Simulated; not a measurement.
# Mg2Bi2Sr, r2SCAN: a self-consistent calculation at fixed positions

Program: an electronic-structure code (development build), plane waves with its own PAW datasets. The cell is a known structure type with other elements put in, at an estimated volume. It was generated, and needn't be a real material.

## Input

Lengths are in Å, energies in eV and positions fractional. Keys for the starting density, mixing and convergence are left out.

```yaml
crystal:
  lattice:
    - [2.420582, 4.192571, 0.0]
    - [-2.420582, 4.192571, 0.0]
    - [0.0, 0.0, 7.860494]
  atoms:
    - { symbol: Mg, position: [0.3333, 0.3334, 0.6299] }
    - { symbol: Mg, position: [0.6667, 0.6666, 0.3701] }
    - { symbol: Bi, position: [0.3333, 0.3334, 0.2422] }
    - { symbol: Bi, position: [0.6667, 0.6666, 0.7578] }
    - { symbol: Sr, position: [0.0, 0.0, 0.0] }
kpoints:
  mp_grid: { grid: [4, 4, 3], shift: [0.0, 0.0, 0.5] }
magnetization:
  spin_polarized: false
scf:
  occupations: { method: methfessel_paxton, width: 0.2973 }
  lower_state_search: "off"
hamiltonian:
  pseudopotentials: { kind: paw }
  xc: r2scan
basis:
  ecutwfc: 500
```

## Result

- Free energy: -32233.7281 eV per cell, -6446.7456 eV per atom (its zero depends on the PAW datasets)
- Energy extrapolated to zero smearing: -32233.7283 eV per cell
- Valence electrons: 60
- k-points at the start of the run: 17
- Spin: not polarised

Electrons near each atom are the smooth valence density's integral over a sphere (radii in Å: Mg 1.40, Bi 1.40, Sr 1.40). The spheres may overlap, only waves up to 11 Å⁻¹ are summed, and the values aren't ionic charges.

| Atom | Electrons |
|---|---|
| Mg 1 | 8.78 |
| Mg 2 | 8.78 |
| Bi 3 | 13.06 |
| Bi 4 | 13.06 |
| Sr 5 | 7.99 |

Long-wave Fourier components of the smooth valence density, as its integral over the cell times exp(-iG·r), in electrons:

| h k l | d, Å | Re | Im |
|---|---|---|---|
| 0 0 1 | 7.861 | -2.79 | 0.00 |
| 0 1 0 | 4.193 | -12.4 | 0.00 |
| 1 0 0 | 4.193 | -12.4 | 0.00 |
| 1 1 0 | 4.193 | -12.4 | 0.00 |
| 0 0 2 | 3.930 | -15.3 | 0.00 |
| 0 1 1 | 3.699 | 3.29 | 0.00 |
| 0 1 -1 | 3.699 | 17.6 | 0.00 |
| 1 0 1 | 3.699 | 3.28 | 0.00 |
| 1 0 -1 | 3.699 | 17.6 | 0.00 |
| 1 1 1 | 3.699 | 17.6 | 0.00 |
| 1 1 -1 | 3.699 | 3.28 | 0.00 |
| 0 1 2 | 2.867 | -0.93 | 0.00 |
| 0 1 -2 | 2.867 | 25.5 | 0.00 |
| 1 0 2 | 2.867 | -0.95 | 0.00 |

This state isn't known to be the ground state.
